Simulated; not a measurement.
# Cd3Cu, PBE with spin-orbit coupling: a self-consistent calculation at fixed positions

Program: an electronic-structure code (development build), plane waves with its own PAW datasets. The cell is a known structure type with other elements put in, then strained and with its atoms displaced. It was generated, and needn't be a real material.

## Input

Lengths are in Å, energies in eV and positions fractional. Keys for the starting density, mixing and convergence are left out.

```yaml
crystal:
  lattice:
    - [4.712819, -0.008919, -0.020909]
    - [-0.008919, 4.720515, 0.027331]
    - [-0.018073, 0.023624, 4.081319]
  atoms:
    - { symbol: Cd, position: [0.618744, 0.489073, 0.979593] }
    - { symbol: Cu, position: [0.993688, 0.980071, 0.918453] }
    - { symbol: Cd, position: [0.938809, 0.473301, 0.496258] }
    - { symbol: Cd, position: [0.385167, 0.915656, 0.507698] }
kpoints:
  mp_grid: { grid: [4, 4, 5], shift: [0.5, 0.5, 0.5] }
magnetization:
  noncollinear: true
  spin_orbit: true
scf:
  occupations: { method: gaussian, width: 0.1503 }
hamiltonian:
  pseudopotentials: { kind: paw_fr }
  xc: pbe
basis:
  ecutwfc: 420
```

## Result

- Free energy: -31395.4314 eV per cell, -7848.8578 eV per atom (its zero depends on the PAW datasets)
- Energy extrapolated to zero smearing: -31395.4266 eV per cell
- Valence electrons: 79
- k-points at the start of the run: 40
- Spin: spinor wavefunctions, with every site's spin moment under 0.01 μB

Electrons near each atom are the smooth valence density's integral over a sphere (radii in Å: Cd 1.40, Cu 1.40). The spheres may overlap, only waves up to 11 Å⁻¹ are summed, and the values aren't ionic charges.

| Atom | Electrons |
|---|---|
| Cd 1 | 18.82 |
| Cu 2 | 18.22 |
| Cd 3 | 18.80 |
| Cd 4 | 18.69 |

Long-wave Fourier components of the smooth valence density, as its integral over the cell times exp(-iG·r), in electrons:

| h k l | d, Å | Re | Im |
|---|---|---|---|
| 0 1 0 | 4.720 | -1.99 | 6.63 |
| 1 0 0 | 4.713 | 7.56 | 7.25 |
| 0 0 1 | 4.081 | -1.78 | 10.4 |
| 1 -1 0 | 3.341 | -3.12 | -17.6 |
| 1 1 0 | 3.329 | 9.48 | -27.7 |
| 0 1 1 | 3.105 | -0.30 | 2.38 |
| 1 0 -1 | 3.099 | 1.34 | 8.48 |
| 1 0 1 | 3.072 | -0.43 | 18.7 |
| 0 1 -1 | 3.070 | 2.08 | -10.3 |
| 1 -1 -1 | 2.604 | 41.8 | -12.2 |
| 1 1 1 | 2.582 | 35.0 | 19.9 |
| 1 1 -1 | 2.577 | 34.4 | 4.33 |
| 1 -1 1 | 2.567 | 44.8 | 2.56 |
| 0 2 0 | 2.360 | 39.2 | 18.0 |

This state isn't known to be the ground state.
